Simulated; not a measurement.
# InHo3N, PBE: a self-consistent calculation at fixed positions

Program: an electronic-structure code (development build), plane waves with its own PAW datasets. The cell is a known structure type with other elements put in, at an estimated volume. It was generated, and needn't be a real material.

## Input

Lengths are in Å, energies in eV and positions fractional. Keys for the starting density, mixing and convergence are left out.

```yaml
crystal:
  lattice:
    - [4.801874, 0.0, 0.0]
    - [0.0, 4.801874, 0.0]
    - [0.0, 0.0, 4.801874]
  atoms:
    - { symbol: In, position: [0.0, 0.0, 0.0] }
    - { symbol: Ho, position: [0.5, 0.5, 0.0] }
    - { symbol: Ho, position: [0.0, 0.5, 0.5] }
    - { symbol: Ho, position: [0.5, 0.0, 0.5] }
    - { symbol: "N", position: [0.5, 0.5, 0.5] }
kpoints:
  mp_grid: { grid: [4, 4, 4], shift: [0.0, 0.0, 0.0] }
magnetization:
  spin_polarized: false
scf:
  occupations: { method: fermi_dirac }
  lower_state_search: "off"
hamiltonian:
  pseudopotentials: { kind: paw }
  xc: pbe
basis:
  ecutwfc: 420
```

## Result

- Free energy: -39937.2093 eV per cell, -7987.4419 eV per atom (its zero depends on the PAW datasets)
- Energy extrapolated to zero smearing: -39936.2384 eV per cell
- Valence electrons: 81
- k-points at the start of the run: 10
- Spin: not polarised

Electrons near each atom are the smooth valence density's integral over a sphere (radii in Å: In 1.40, Ho 1.40, N 1.02). The spheres may overlap, only waves up to 11 Å⁻¹ are summed, and the values aren't ionic charges.

| Atom | Electrons |
|---|---|
| In 1 | 11.55 |
| Ho 2 | 19.03 |
| Ho 3 | 19.03 |
| Ho 4 | 19.03 |
| N 5 | 4.85 |

Long-wave Fourier components of the smooth valence density, as its integral over the cell times exp(-iG·r), in electrons:

| h k l | d, Å | Re | Im |
|---|---|---|---|
| 0 0 1 | 4.802 | -11.3 | 0.00 |
| 0 1 0 | 4.802 | -11.3 | 0.00 |
| 1 0 0 | 4.802 | -11.3 | 0.00 |
| 0 1 1 | 3.395 | -2.43 | 0.00 |
| 0 1 -1 | 3.395 | -2.43 | 0.00 |
| 1 0 1 | 3.395 | -2.43 | 0.00 |
| 1 0 -1 | 3.395 | -2.43 | 0.00 |
| 1 1 0 | 3.395 | -2.43 | 0.00 |
| 1 -1 0 | 3.395 | -2.43 | 0.00 |
| 1 1 1 | 2.772 | 42.2 | 0.00 |
| 1 1 -1 | 2.772 | 42.2 | 0.00 |
| 1 -1 1 | 2.772 | 42.2 | 0.00 |
| 1 -1 -1 | 2.772 | 42.2 | 0.00 |
| 0 0 2 | 2.401 | 43.0 | 0.00 |

This state isn't known to be the ground state.
